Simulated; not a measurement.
# Mg6Ir2Ni, LDA: a self-consistent calculation at fixed positions

Program: an electronic-structure code (development build), plane waves with its own PAW datasets. The cell is a crystal's, with a point defect. It was generated, and needn't be a real material.

## Input

Lengths are in Å, energies in eV and positions fractional. Keys for the starting density, mixing and convergence are left out.

```yaml
crystal:
  lattice:
    - [4.645564, 0.024419, 0.043133]
    - [-2.301635, 4.01557, -0.024462]
    - [0.078027, -0.006049, 8.657879]
  atoms:
    - { symbol: Mg, position: [0.352432, 0.698017, 0.574316] }
    - { symbol: Mg, position: [0.654588, 0.328179, 0.069895] }
    - { symbol: Mg, position: [0.342608, 0.680334, 0.903505] }
    - { symbol: Mg, position: [0.689046, 0.345839, 0.426659] }
    - { symbol: Mg, position: [0.001997, 0.99178, 0.256072] }
    - { symbol: Mg, position: [0.960757, 0.966403, 0.752276] }
    - { symbol: Ir, position: [0.339175, 0.656265, 0.236135] }
    - { symbol: Ir, position: [0.672787, 0.318359, 0.737618] }
    - { symbol: Ni, position: [0.164358, 0.154948, 0.013082] }
kpoints:
  mp_grid: { grid: [5, 5, 2], shift: [0.5, 0.0, 0.0] }
magnetization:
  spin_polarized: false
scf:
  occupations: { method: fermi_dirac }
  lower_state_search: "off"
hamiltonian:
  pseudopotentials: { kind: paw }
  xc: lda
basis:
  ecutwfc: 420
```

## Result

- Free energy: -40510.0995 eV per cell, -4501.1222 eV per atom (its zero depends on the PAW datasets)
- Energy extrapolated to zero smearing: -40510.0439 eV per cell
- Valence electrons: 112
- k-points at the start of the run: 26
- Spin: not polarised

Electrons near each atom are the smooth valence density's integral over a sphere (radii in Å: Mg 1.40, Ir 1.40, Ni 1.38). The spheres may overlap, only waves up to 11 Å⁻¹ are summed, and the values aren't ionic charges.

| Atom | Electrons |
|---|---|
| Mg 1 | 8.96 |
| Mg 2 | 9.34 |
| Mg 3 | 9.13 |
| Mg 4 | 8.98 |
| Mg 5 | 9.32 |
| Mg 6 | 9.27 |
| Ir 7 | 15.84 |
| Ir 8 | 15.92 |
| Ni 9 | 17.79 |

Long-wave Fourier components of the smooth valence density, as its integral over the cell times exp(-iG·r), in electrons:

| h k l | d, Å | Re | Im |
|---|---|---|---|
| 0 0 1 | 8.657 | 16.7 | 0.01 |
| 0 0 2 | 4.328 | -8.90 | -4.74 |
| 1 0 0 | 4.042 | -5.72 | -9.96 |
| 0 1 0 | 4.028 | -2.08 | -10.5 |
| 1 -1 0 | 4.006 | 1.62 | 0.04 |
| 1 0 1 | 3.684 | -4.65 | -16.4 |
| 1 -1 1 | 3.658 | 22.9 | -4.39 |
| 0 1 -1 | 3.654 | 2.81 | -13.1 |
| 0 1 1 | 3.650 | 13.4 | -10.5 |
| 1 0 -1 | 3.642 | 17.7 | -13.4 |
| 1 -1 -1 | 3.612 | 9.14 | 4.51 |
| 1 0 2 | 2.977 | -7.18 | -9.41 |
| 1 -1 2 | 2.965 | 0.11 | -4.47 |
| 0 1 -2 | 2.951 | -1.29 | -12.9 |

This state isn't known to be the ground state.
